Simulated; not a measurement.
# Se7P2Hg2, PBEsol: a self-consistent calculation at fixed positions

Program: an electronic-structure code (development build), plane waves with its own PAW datasets. The cell is a known structure type with other elements put in, then strained and with its atoms displaced. It was generated, and needn't be a real material.

## Input

Lengths are in Å, energies in eV and positions fractional. Keys for the starting density, mixing and convergence are left out.

```yaml
crystal:
  lattice:
    - [-0.041495, 6.028218, -0.052179]
    - [5.67411, -3.052873, 0.059035]
    - [1.971042, 0.056866, -8.102132]
  atoms:
    - { symbol: Se, position: [0.812389, 0.060106, 0.761503] }
    - { symbol: Se, position: [0.740011, 0.938771, 0.239443] }
    - { symbol: Se, position: [0.624162, 0.521908, 0.642368] }
    - { symbol: Se, position: [0.114572, 0.494048, 0.351729] }
    - { symbol: P, position: [0.922609, 0.819536, 0.708464] }
    - { symbol: P, position: [0.107422, 0.178111, 0.288107] }
    - { symbol: Hg, position: [0.210446, 0.418811, 0.803347] }
    - { symbol: Hg, position: [0.800984, 0.594234, 0.216178] }
    - { symbol: Se, position: [0.103861, 0.728065, 0.883899] }
    - { symbol: Se, position: [0.365574, 0.24877, 0.107972] }
    - { symbol: Se, position: [0.228268, 0.000975, 0.484696] }
kpoints:
  mp_grid: { grid: [4, 3, 3], shift: [0.5, 0.0, 0.5] }
magnetization:
  spin_polarized: false
scf:
  occupations: { method: fermi_dirac }
  lower_state_search: "off"
hamiltonian:
  pseudopotentials: { kind: paw }
  xc: pbesol
basis:
  ecutwfc: 420
```

## Result

- Free energy: -66784.8941 eV per cell, -6071.3540 eV per atom (its zero depends on the PAW datasets)
- Energy extrapolated to zero smearing: -66784.8940 eV per cell
- Valence electrons: 162
- k-points at the start of the run: 18
- Spin: not polarised

Electrons near each atom are the smooth valence density's integral over a sphere (radii in Å: Se 1.40, P 1.39, Hg 1.40). The spheres may overlap, only waves up to 11 Å⁻¹ are summed, and the values aren't ionic charges.

| Atom | Electrons |
|---|---|
| Se 1 | 15.24 |
| Se 2 | 15.23 |
| Se 3 | 15.22 |
| Se 4 | 15.13 |
| P 5 | 5.75 |
| P 6 | 5.78 |
| Hg 7 | 18.67 |
| Hg 8 | 18.64 |
| Se 9 | 15.34 |
| Se 10 | 15.34 |
| Se 11 | 15.22 |

Long-wave Fourier components of the smooth valence density, as its integral over the cell times exp(-iG·r), in electrons:

| h k l | d, Å | Re | Im |
|---|---|---|---|
| 0 0 1 | 8.113 | -0.45 | -1.84 |
| 0 1 0 | 5.500 | -15.6 | 2.50 |
| 1 -1 0 | 5.325 | 22.9 | -4.99 |
| 1 0 0 | 5.247 | 23.8 | -6.00 |
| 0 1 1 | 5.137 | -3.36 | -4.63 |
| 1 0 1 | 4.681 | 11.4 | 0.58 |
| 1 -1 -1 | 4.663 | 13.6 | 3.72 |
| 1 -1 1 | 4.267 | -14.7 | 1.18 |
| 1 0 -1 | 4.174 | -9.73 | -3.27 |
| 0 1 -1 | 4.131 | -6.14 | 0.34 |
| 0 0 2 | 4.056 | -45.4 | 5.60 |
| 0 1 2 | 3.698 | 3.51 | -5.48 |
| 1 0 2 | 3.423 | 17.7 | -2.27 |
| 1 -1 -2 | 3.388 | 16.5 | -1.76 |

This state isn't known to be the ground state.
